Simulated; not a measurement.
# F2S2Er2, PBE0: a self-consistent calculation at fixed positions

Program: an electronic-structure code (development build), plane waves with its own PAW datasets. The cell matches entry 1532174 of the Crystallography Open Database, at 1.040 times its volume per atom.

## Input

Lengths are in Å, energies in eV and positions fractional. Keys for the starting density, mixing and convergence are left out.

```yaml
crystal:
  lattice:
    - [3.795263, 0.0, 0.0]
    - [0.0, 3.795263, 0.0]
    - [0.0, 0.0, 6.902817]
  atoms:
    - { symbol: F, position: [0.75, 0.25, 0.0] }
    - { symbol: F, position: [0.25, 0.75, 0.0] }
    - { symbol: S, position: [0.25, 0.25, 0.6449] }
    - { symbol: S, position: [0.75, 0.75, 0.3551] }
    - { symbol: Er, position: [0.25, 0.25, 0.22864] }
    - { symbol: Er, position: [0.75, 0.75, 0.77136] }
kpoints:
  mp_grid: { grid: [3, 3, 2], shift: [0, 0, 0] }
magnetization:
  spin_polarized: false
scf:
  occupations: { method: fermi_dirac }
hamiltonian:
  pseudopotentials: { kind: paw }
  xc: pbe0
basis:
  ecutwfc: 420
```

## Result

The hybrid ran on the mesh above. Its free energy and density were then corrected to a 5×5×3 mesh, by adding the change that a PBE run showed between the two meshes.

- Free energy: -27595.8418 eV per cell, -4599.3070 eV per atom (its zero depends on the PAW datasets)
- Valence electrons: 70
- Spin: not polarised

Electrons near each atom are the smooth valence density's integral over a sphere (radii in Å: F 0.96, S 1.32, Er 1.40). The spheres may overlap, only waves up to 11 Å⁻¹ are summed, and the values aren't ionic charges.

| Atom | Electrons |
|---|---|
| F 1 | 6.76 |
| F 2 | 6.76 |
| S 3 | 5.37 |
| S 4 | 5.37 |
| Er 5 | 19.81 |
| Er 6 | 19.81 |

Long-wave Fourier components of the smooth valence density, as its integral over the cell times exp(-iG·r), in electrons:

| h k l | d, Å | Re | Im |
|---|---|---|---|
| 0 0 1 | 6.903 | 12.3 | 0.00 |
| 0 0 2 | 3.451 | -20.2 | 0.00 |
| 0 1 1 | 3.326 | -25.5 | 0.00 |
| 0 1 -1 | 3.326 | 25.5 | 0.01 |
| 1 0 1 | 3.326 | -25.5 | 0.00 |
| 1 0 -1 | 3.326 | 25.5 | -0.01 |
| 1 1 0 | 2.684 | -20.7 | 0.00 |
| 1 -1 0 | 2.684 | 20.8 | -0.02 |
| 0 1 2 | 2.553 | -10.5 | 0.01 |
| 0 1 -2 | 2.553 | 10.5 | -0.01 |
| 1 0 2 | 2.553 | -10.5 | -0.01 |
| 1 0 -2 | 2.553 | 10.5 | 0.01 |
| 1 1 1 | 2.501 | 8.65 | 0.00 |
| 1 1 -1 | 2.501 | 8.64 | 0.00 |

This state isn't known to be the ground state.
